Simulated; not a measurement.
# O3PbTi, r2SCAN with spin-orbit coupling: a self-consistent calculation at fixed positions

Program: an electronic-structure code (development build), plane waves with its own PAW datasets. The cell is strained, with displaced atoms. It was generated, and needn't be a real material.

## Input

Lengths are in Å, energies in eV and positions fractional. Keys for the starting density, mixing and convergence are left out.

```yaml
crystal:
  lattice:
    - [3.87225544, -0.01530289, -0.03769955]
    - [-0.01530289, 3.83842831, 0.01895247]
    - [-0.03992933, 0.02007343, 4.15052269]
  atoms:
    - { symbol: O, position: [0.53720205, 0.01312467, 0.63457098] }
    - { symbol: O, position: [0.98391398, 0.50948969, 0.61169526] }
    - { symbol: O, position: [0.48985933, 0.51210398, 0.10639332] }
    - { symbol: Pb, position: [0.0143636, 0.97078046, 0.99846235] }
    - { symbol: Ti, position: [0.48975531, 0.51792228, 0.51152531] }
kpoints:
  mp_grid: { grid: [5, 5, 4], shift: [0.0, 0.0, 0.0] }
magnetization:
  noncollinear: true
  spin_orbit: true
scf:
  occupations: { method: fermi_dirac }
hamiltonian:
  pseudopotentials: { kind: paw_fr }
  xc: r2scan
basis:
  ecutwfc: 500
```

## Result

- Free energy: -16100.9765 eV per cell, -3220.1953 eV per atom (its zero depends on the PAW datasets)
- Energy extrapolated to zero smearing: -16100.9765 eV per cell
- Valence electrons: 44
- k-points at the start of the run: 51
- Spin: spinor wavefunctions, with every site's spin moment under 0.01 μB

Electrons near each atom are the smooth valence density's integral over a sphere (radii in Å: O 0.95, Pb 1.40, Ti 1.40). The spheres may overlap, only waves up to 11 Å⁻¹ are summed, and the values aren't ionic charges.

| Atom | Electrons |
|---|---|
| O 1 | 5.75 |
| O 2 | 5.75 |
| O 3 | 5.80 |
| Pb 4 | 11.89 |
| Ti 5 | 12.26 |

Long-wave Fourier components of the smooth valence density, as the integral over the cell of the density times exp(-iG·r), in electrons:

| h k l | d, Å | Re | Im |
|---|---|---|---|
| 0 0 1 | 4.150 | -2.49 | 4.72 |
| 1 0 0 | 3.872 | -4.21 | 0.01 |
| 0 1 0 | 3.838 | -4.39 | 2.87 |
| 1 0 -1 | 2.858 | 11.2 | -3.31 |
| 0 1 1 | 2.831 | 11.0 | 3.46 |
| 0 1 -1 | 2.804 | 10.4 | -1.88 |
| 1 0 1 | 2.804 | 8.64 | 0.42 |
| 1 -1 0 | 2.736 | 8.85 | -0.10 |
| 1 1 0 | 2.715 | 9.25 | 1.36 |
| 1 -1 -1 | 2.306 | 7.40 | 4.90 |
| 1 1 -1 | 2.279 | 8.32 | 6.82 |
| 1 1 1 | 2.265 | 6.75 | -6.61 |
| 1 -1 1 | 2.263 | 7.64 | -8.67 |
| 0 0 2 | 2.075 | 10.4 | -10.2 |

This state isn't known to be the ground state.
